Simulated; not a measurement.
# SnTiPt, a composed functional: a self-consistent calculation at fixed positions

Program: an electronic-structure code (development build), plane waves with its own PAW datasets. The cell is strained, with displaced atoms. It was generated, and needn't be a real material.

## Input

Lengths are in Å, energies in eV and positions fractional. Keys for the starting density, mixing and convergence are left out.

```yaml
crystal:
  lattice:
    - [-0.031769, 3.109764, 3.105635]
    - [3.163746, -0.00291, 3.076776]
    - [3.160153, 3.077312, 0.000683]
  atoms:
    - { symbol: Sn, position: [0.539358, 0.487118, 0.459932] }
    - { symbol: Ti, position: [0.982122, 0.011998, 0.996186], spin: 1.0 }
    - { symbol: Pt, position: [0.247307, 0.273421, 0.216971] }
kpoints:
  mp_grid: { grid: [3, 3, 3], shift: [0, 0, 0] }
magnetization:
  spin_polarized: true
scf:
  occupations: { method: fermi_dirac }
hamiltonian:
  pseudopotentials: { kind: paw }
  xc: { exchange: pbe, correlation: pbe, exx: { coeff: 0.08 } }
basis:
  ecutwfc: 420
```

## Result

The hybrid ran on the mesh above. Its free energy and density were then corrected to a 5×5×5 mesh, by adding the change that a PBE run showed between the two meshes.

- Free energy: -21050.0118 eV per cell, -7016.6706 eV per atom (its zero depends on the PAW datasets)
- Valence electrons: 44
- k-points at the start of the run: 14
- Spin: collinear, with every site's spin moment under 0.01 μB

Electrons near each atom are the smooth valence density's integral over a sphere (radii in Å: Sn 1.40, Ti 1.40, Pt 1.40). The spheres may overlap, only waves up to 11 Å⁻¹ are summed, and the values aren't ionic charges.

| Atom | Electrons |
|---|---|
| Sn 1 | 12.46 |
| Ti 2 | 10.77 |
| Pt 3 | 17.25 |

Long-wave Fourier components of the smooth valence density, as the integral over the cell of the density times exp(-iG·r), in electrons:

| h k l | d, Å | Re | Im |
|---|---|---|---|
| 1 0 0 | 3.639 | -0.72 | -9.42 |
| 0 1 0 | 3.594 | -3.01 | -13.8 |
| 1 1 1 | 3.591 | -2.11 | 12.2 |
| 0 0 1 | 3.589 | 1.74 | -14.4 |
| 0 1 1 | 3.178 | 4.20 | 1.70 |
| 1 0 1 | 3.095 | 4.80 | -1.45 |
| 1 1 0 | 3.091 | 4.55 | 0.35 |
| 1 -1 0 | 2.230 | 18.4 | 0.33 |
| 1 0 -1 | 2.225 | 18.0 | -3.78 |
| 1 2 1 | 2.206 | 18.6 | 0.38 |
| 1 1 2 | 2.205 | 18.1 | 4.49 |
| 2 1 1 | 2.197 | 18.4 | 0.68 |
| 0 1 -1 | 2.177 | 17.8 | -4.03 |
| 1 -1 -1 | 1.919 | 0.61 | 9.20 |

This state isn't known to be the ground state.
